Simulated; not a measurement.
# Mg4O4H4La4, a composed functional: a self-consistent calculation at fixed positions

Program: an electronic-structure code (development build), plane waves with its own PAW datasets. The cell is a known structure type with other elements put in, at an estimated volume. It was generated, and needn't be a real material.

## Input

Lengths are in Å, energies in eV and positions fractional. Keys for the starting density, mixing and convergence are left out.

```yaml
crystal:
  lattice:
    - [11.680128, 0.0, 0.0]
    - [0.0, 3.542469, 0.0]
    - [0.0, 0.0, 5.391591]
  atoms:
    - { symbol: Mg, position: [0.1322, 0.75, 0.5109] }
    - { symbol: Mg, position: [0.3678, 0.25, 0.0109] }
    - { symbol: Mg, position: [0.6322, 0.75, 0.9891] }
    - { symbol: Mg, position: [0.8678, 0.25, 0.4891] }
    - { symbol: O, position: [0.4517, 0.75, 0.7816] }
    - { symbol: O, position: [0.0483, 0.25, 0.2816] }
    - { symbol: O, position: [0.9517, 0.75, 0.7184] }
    - { symbol: O, position: [0.5483, 0.25, 0.2184] }
    - { symbol: H, position: [0.9247, 0.75, 0.916] }
    - { symbol: H, position: [0.5753, 0.25, 0.416] }
    - { symbol: H, position: [0.4247, 0.75, 0.584] }
    - { symbol: H, position: [0.0753, 0.25, 0.084] }
    - { symbol: La, position: [0.2047, 0.25, 0.7473] }
    - { symbol: La, position: [0.2953, 0.75, 0.2473] }
    - { symbol: La, position: [0.7047, 0.25, 0.7527] }
    - { symbol: La, position: [0.7953, 0.75, 0.2527] }
kpoints:
  mp_grid: { grid: [2, 5, 4], shift: [0.5, 0.0, 0.5] }
magnetization:
  spin_polarized: false
scf:
  occupations: { method: cold, width: 0.0235 }
  lower_state_search: "off"
hamiltonian:
  pseudopotentials: { kind: paw }
  xc: { exchange: r2scan, correlation: pbesol }
basis:
  ecutwfc: 500
```

## Result

- Free energy: -35131.0700 eV per cell, -2195.6919 eV per atom (its zero depends on the PAW datasets)
- Energy extrapolated to zero smearing: -35131.0693 eV per cell
- Valence electrons: 112
- k-points at the start of the run: 6
- Spin: not polarised

Electrons near each atom are the smooth valence density's integral over a sphere (radii in Å: Mg 1.40, O 0.95, H 0.66, La 1.40). The spheres may overlap, only waves up to 11 Å⁻¹ are summed, and the values aren't ionic charges.

| Atom | Electrons |
|---|---|
| Mg 1 | 9.94 |
| Mg 2 | 9.94 |
| Mg 3 | 9.94 |
| Mg 4 | 9.94 |
| O 5 | 5.68 |
| O 6 | 5.68 |
| O 7 | 5.68 |
| O 8 | 5.68 |
| H 9 | 0.79 |
| H 10 | 0.79 |
| H 11 | 0.79 |
| H 12 | 0.79 |
| La 13 | 8.91 |
| La 14 | 8.91 |
| La 15 | 8.91 |
| La 16 | 8.91 |

Long-wave Fourier components of the smooth valence density, as its integral over the cell times exp(-iG·r), in electrons:

| h k l | d, Å | Re | Im |
|---|---|---|---|
| 2 0 0 | 5.840 | -11.1 | 0.00 |
| 1 0 1 | 4.895 | -24.6 | 0.00 |
| 1 0 -1 | 4.895 | -24.6 | 0.00 |
| 2 0 1 | 3.962 | 2.67 | 0.00 |
| 2 0 -1 | 3.962 | -2.67 | 0.00 |
| 3 0 1 | 3.156 | 21.9 | 0.00 |
| 3 0 -1 | 3.156 | 21.9 | 0.00 |
| 2 1 0 | 3.029 | 7.52 | 0.00 |
| 2 -1 0 | 3.029 | -7.52 | 0.00 |
| 0 1 1 | 2.961 | -5.42 | 0.00 |
| 0 1 -1 | 2.961 | 5.42 | 0.00 |
| 4 0 0 | 2.920 | -14.7 | 0.00 |
| 1 1 1 | 2.870 | -20.2 | 0.00 |
| 1 1 -1 | 2.870 | -20.2 | 0.00 |

This state isn't known to be the ground state.
